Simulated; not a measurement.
# O4Ag4Bi4, PBE: a self-consistent calculation at fixed positions

Program: an electronic-structure code (development build), plane waves with its own PAW datasets. The cell is a known structure type with other elements put in, at an estimated volume. It was generated, and needn't be a real material.

## Input

Lengths are in Å, energies in eV and positions fractional. Keys for the starting density, mixing and convergence are left out.

```yaml
crystal:
  lattice:
    - [0.0, 0.0, 5.480625]
    - [4.771891, -4.771891, 2.740312]
    - [4.771891, 4.771891, -2.740312]
  atoms:
    - { symbol: O, position: [0.242, 0.7836, 0.7836] }
    - { symbol: O, position: [0.9744, 0.7836, 0.2164] }
    - { symbol: O, position: [0.242, 0.2164, 0.2164] }
    - { symbol: O, position: [0.5416, 0.2164, 0.7836] }
    - { symbol: Ag, position: [0.1048, 0.5, 0.2096] }
    - { symbol: Ag, position: [0.3952, 0.2096, 0.5] }
    - { symbol: Ag, position: [0.3952, 0.5, 0.7904] }
    - { symbol: Ag, position: [0.1048, 0.7904, 0.5] }
    - { symbol: Bi, position: [0.7554, 0.1851, 0.1851] }
    - { symbol: Bi, position: [0.0595, 0.1851, 0.8149] }
    - { symbol: Bi, position: [0.7554, 0.8149, 0.8149] }
    - { symbol: Bi, position: [0.4297, 0.8149, 0.1851] }
kpoints:
  mp_grid: { grid: [4, 3, 3], shift: [0.0, 0.0, 0.0] }
magnetization:
  spin_polarized: false
scf:
  occupations: { method: fermi_dirac, width: 0.0236 }
  lower_state_search: "off"
hamiltonian:
  pseudopotentials: { kind: paw }
  xc: pbe
basis:
  ecutwfc: 420
```

## Result

- Free energy: -82205.8764 eV per cell, -6850.4897 eV per atom (its zero depends on the PAW datasets)
- Energy extrapolated to zero smearing: -82205.8728 eV per cell
- Valence electrons: 160
- k-points at the start of the run: 14
- Spin: not polarised

Electrons near each atom are the smooth valence density's integral over a sphere (radii in Å: O 0.95, Ag 1.40, Bi 1.40). The spheres may overlap, only waves up to 11 Å⁻¹ are summed, and the values aren't ionic charges.

| Atom | Electrons |
|---|---|
| O 1 | 5.68 |
| O 2 | 5.68 |
| O 3 | 5.68 |
| O 4 | 5.68 |
| Ag 5 | 18.55 |
| Ag 6 | 18.55 |
| Ag 7 | 18.55 |
| Ag 8 | 18.55 |
| Bi 9 | 12.59 |
| Bi 10 | 12.59 |
| Bi 11 | 12.59 |
| Bi 12 | 12.59 |

Long-wave Fourier components of the smooth valence density, as its integral over the cell times exp(-iG·r), in electrons:

| h k l | d, Å | Re | Im |
|---|---|---|---|
| 0 0 1 | 6.748 | -0.81 | 0.00 |
| 0 1 0 | 6.748 | -0.81 | 0.00 |
| 0 1 1 | 4.772 | -7.92 | 0.00 |
| 0 1 -1 | 4.772 | -7.92 | 0.00 |
| 1 0 0 | 4.753 | 1.71 | -33.8 |
| 1 0 -1 | 4.753 | 1.71 | 33.8 |
| 1 1 -1 | 4.753 | 1.71 | -33.8 |
| 1 1 0 | 4.753 | 1.71 | 33.8 |
| 0 0 2 | 3.374 | -37.5 | 0.00 |
| 0 2 0 | 3.374 | -37.5 | 0.00 |
| 1 0 -2 | 3.367 | -0.49 | -0.03 |
| 1 0 1 | 3.367 | -0.49 | 0.01 |
| 1 1 1 | 3.367 | -0.49 | -0.02 |
| 1 1 -2 | 3.367 | -0.49 | 0.04 |

This state isn't known to be the ground state.
